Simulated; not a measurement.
# ZrK2B2O6, a composed functional: a self-consistent calculation at fixed positions

Program: an electronic-structure code (development build), plane waves with its own PAW datasets. The cell matches entry 4331426 of the Crystallography Open Database, at 0.986 times its volume per atom.

## Input

Lengths are in Å, energies in eV and positions fractional. Keys for the starting density, mixing and convergence are left out.

```yaml
crystal:
  lattice:
    - [2.629185, 4.553879, 0.0]
    - [-2.629185, 4.553879, 0.0]
    - [0.0, -3.035919, 5.812105]
  atoms:
    - { symbol: Zr, position: [0.0, 0.0, 0.0] }
    - { symbol: K, position: [0.20963, 0.20963, 0.62889] }
    - { symbol: K, position: [0.79037, 0.79037, 0.37111] }
    - { symbol: B, position: [0.4033, 0.4034, 0.21] }
    - { symbol: B, position: [0.5967, 0.5966, 0.79] }
    - { symbol: O, position: [0.25359, 0.25359, 0.21267] }
    - { symbol: O, position: [0.70549, 0.25359, 0.21267] }
    - { symbol: O, position: [0.25359, 0.70549, 0.21267] }
    - { symbol: O, position: [0.29451, 0.74641, 0.78733] }
    - { symbol: O, position: [0.74641, 0.74641, 0.78733] }
    - { symbol: O, position: [0.74641, 0.29451, 0.78733] }
kpoints:
  mp_grid: { grid: [4, 4, 3], shift: [0.0, 0.0, 0.0] }
magnetization:
  spin_polarized: false
scf:
  occupations: { method: fermi_dirac }
  lower_state_search: "off"
hamiltonian:
  pseudopotentials: { kind: paw }
  xc: { exchange: r2scan, correlation: pbe }
basis:
  ecutwfc: 500
```

## Result

- Free energy: -11020.4607 eV per cell, -1001.8601 eV per atom (its zero depends on the PAW datasets)
- Energy extrapolated to zero smearing: -11020.4607 eV per cell
- Valence electrons: 72
- k-points at the start of the run: 26
- Spin: not polarised

Electrons near each atom are the smooth valence density's integral over a sphere (radii in Å: Zr 1.40, K 1.40, B 1.15, O 0.95). The spheres may overlap, only waves up to 11 Å⁻¹ are summed, and the values aren't ionic charges.

| Atom | Electrons |
|---|---|
| Zr 1 | 10.34 |
| K 2 | 7.88 |
| K 3 | 7.88 |
| B 4 | 5.37 |
| B 5 | 5.37 |
| O 6 | 5.96 |
| O 7 | 5.96 |
| O 8 | 5.96 |
| O 9 | 5.96 |
| O 10 | 5.96 |
| O 11 | 5.96 |

Long-wave Fourier components of the smooth valence density, as its integral over the cell times exp(-iG·r), in electrons:

| h k l | d, Å | Re | Im |
|---|---|---|---|
| 0 0 1 | 5.812 | 8.21 | 0.00 |
| 0 1 0 | 4.406 | 4.99 | 0.00 |
| 1 0 0 | 4.406 | 4.99 | 0.00 |
| 1 1 -1 | 4.406 | 4.99 | 0.00 |
| 0 1 -1 | 4.036 | 7.58 | 0.00 |
| 1 0 -1 | 4.036 | 7.58 | 0.00 |
| 1 1 0 | 4.036 | 7.58 | 0.00 |
| 0 1 1 | 3.149 | -0.40 | 0.00 |
| 1 0 1 | 3.149 | -0.40 | 0.00 |
| 1 1 -2 | 3.149 | -0.40 | 0.00 |
| 0 0 2 | 2.906 | -20.9 | 0.00 |
| 0 1 -2 | 2.769 | 22.8 | 0.00 |
| 1 0 -2 | 2.769 | 22.8 | 0.00 |
| 1 1 1 | 2.769 | 22.8 | 0.00 |

This state isn't known to be the ground state.
